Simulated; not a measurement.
# SeF4, BLYP: a self-consistent calculation at fixed positions

Program: an electronic-structure code (development build), plane waves with its own PAW datasets. The system is an isolated atom, molecule or cluster in a periodic box.

## Input

Lengths are in Å, energies in eV and positions fractional. Keys for the starting density, mixing and convergence are left out.

```yaml
crystal:
  lattice:
    - [9.341979, 0.0, 0.0]
    - [0.0, 9.341979, 0.0]
    - [0.0, 0.0, 9.341979]
  atoms:
    - { symbol: Se, position: [0.5, 0.5, 0.5] }
    - { symbol: F, position: [0.610318639, 0.610318639, 0.610318639] }
    - { symbol: F, position: [0.610318639, 0.389681361, 0.389681361] }
    - { symbol: F, position: [0.389681361, 0.610318639, 0.389681361] }
    - { symbol: F, position: [0.389681361, 0.389681361, 0.610318639] }
kpoints:
  mp_grid: { grid: [1, 1, 1], shift: [0.0, 0.0, 0.0] }
magnetization:
  spin_polarized: false
scf:
  occupations: { method: fermi_dirac }
  lower_state_search: "off"
hamiltonian:
  pseudopotentials: { kind: paw }
  xc: blyp
basis:
  ecutwfc: 420
```

## Result

- Free energy: -8719.2630 eV per cell, -1743.8526 eV per atom (its zero depends on the PAW datasets)
- Energy extrapolated to zero smearing: -8719.2630 eV per cell
- Valence electrons: 44
- k-points at the start of the run: 1
- Spin: not polarised

Electrons near each atom are the smooth valence density's integral over a sphere (radii in Å: Se 1.40, F 0.96). The spheres may overlap, only waves up to 11 Å⁻¹ are summed, and the values aren't ionic charges.

| Atom | Electrons |
|---|---|
| Se 1 | 16.26 |
| F 2 | 6.68 |
| F 3 | 6.68 |
| F 4 | 6.68 |
| F 5 | 6.68 |

Long-wave Fourier components of the smooth valence density, as its integral over the cell times exp(-iG·r), in electrons:

| h k l | d, Å | Re | Im |
|---|---|---|---|
| 0 0 1 | 9.342 | -36.0 | 0.00 |
| 0 1 0 | 9.342 | -36.0 | 0.00 |
| 1 0 0 | 9.342 | -36.0 | 0.00 |
| 0 1 1 | 6.606 | 29.9 | 0.00 |
| 0 1 -1 | 6.606 | 29.9 | 0.00 |
| 1 0 1 | 6.606 | 29.9 | 0.00 |
| 1 0 -1 | 6.606 | 29.9 | 0.00 |
| 1 1 0 | 6.606 | 29.9 | 0.00 |
| 1 -1 0 | 6.606 | 29.9 | 0.00 |
| 1 1 1 | 5.394 | -25.2 | -6.90 |
| 1 1 -1 | 5.394 | -25.2 | 6.90 |
| 1 -1 1 | 5.394 | -25.2 | 6.90 |
| 1 -1 -1 | 5.394 | -25.2 | -6.90 |
| 0 0 2 | 4.671 | 17.5 | 0.00 |

This state isn't known to be the ground state.
